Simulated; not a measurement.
# B4Er2C4, PBE: a self-consistent calculation at fixed positions

Program: an electronic-structure code (development build), plane waves with its own PAW datasets. The cell matches entry 1526169 of the Crystallography Open Database, at 1.000 times its volume per atom.

## Input

Lengths are in Å, energies in eV and positions fractional. Keys for the starting density, mixing and convergence are left out.

```yaml
crystal:
  lattice:
    - [5.332029, 0.0, 0.0]
    - [0.0, 5.332029, 0.0]
    - [0.0, 0.0, 3.505927]
  atoms:
    - { symbol: B, position: [0.3624, 0.8624, 0.5] }
    - { symbol: B, position: [0.1376, 0.3624, 0.5] }
    - { symbol: B, position: [0.6376, 0.1376, 0.5] }
    - { symbol: B, position: [0.8624, 0.6376, 0.5] }
    - { symbol: Er, position: [0.0, 0.0, 0.0] }
    - { symbol: Er, position: [0.5, 0.5, 0.0] }
    - { symbol: C, position: [0.1619, 0.6619, 0.5] }
    - { symbol: C, position: [0.3381, 0.1619, 0.5] }
    - { symbol: C, position: [0.8381, 0.3381, 0.5] }
    - { symbol: C, position: [0.6619, 0.8381, 0.5] }
kpoints:
  mp_grid: { grid: [4, 4, 5], shift: [0.5, 0.5, 0.5] }
magnetization:
  spin_polarized: false
scf:
  occupations: { method: fermi_dirac }
  lower_state_search: "off"
hamiltonian:
  pseudopotentials: { kind: paw }
  xc: pbe
basis:
  ecutwfc: 420
```

## Result

- Free energy: -25803.7534 eV per cell, -2580.3753 eV per atom (its zero depends on the PAW datasets)
- Energy extrapolated to zero smearing: -25803.2331 eV per cell
- Valence electrons: 72
- k-points at the start of the run: 9
- Spin: not polarised

Electrons near each atom are the smooth valence density's integral over a sphere (radii in Å: B 1.15, Er 1.40, C 1.06). The spheres may overlap, only waves up to 11 Å⁻¹ are summed, and the values aren't ionic charges.

| Atom | Electrons |
|---|---|
| B 1 | 3.85 |
| B 2 | 3.85 |
| B 3 | 3.85 |
| B 4 | 3.85 |
| Er 5 | 20.15 |
| Er 6 | 20.15 |
| C 7 | 4.34 |
| C 8 | 4.34 |
| C 9 | 4.34 |
| C 10 | 4.34 |

Long-wave Fourier components of the smooth valence density, as its integral over the cell times exp(-iG·r), in electrons:

| h k l | d, Å | Re | Im |
|---|---|---|---|
| 1 1 0 | 3.770 | 26.8 | 0.00 |
| 1 -1 0 | 3.770 | 26.8 | 0.00 |
| 0 0 1 | 3.506 | 14.0 | 0.00 |
| 0 2 0 | 2.666 | 22.1 | 0.00 |
| 2 0 0 | 2.666 | 22.1 | 0.00 |
| 1 1 1 | 2.567 | 30.0 | 0.00 |
| 1 1 -1 | 2.567 | 30.0 | 0.00 |
| 1 -1 1 | 2.567 | 30.0 | 0.00 |
| 1 -1 -1 | 2.567 | 30.0 | 0.00 |
| 1 2 0 | 2.385 | -2.85 | 0.00 |
| 1 -2 0 | 2.385 | 2.85 | 0.00 |
| 2 1 0 | 2.385 | 2.85 | 0.00 |
| 2 -1 0 | 2.385 | -2.85 | 0.00 |
| 0 2 1 | 2.122 | 25.0 | 0.00 |

This state isn't known to be the ground state.
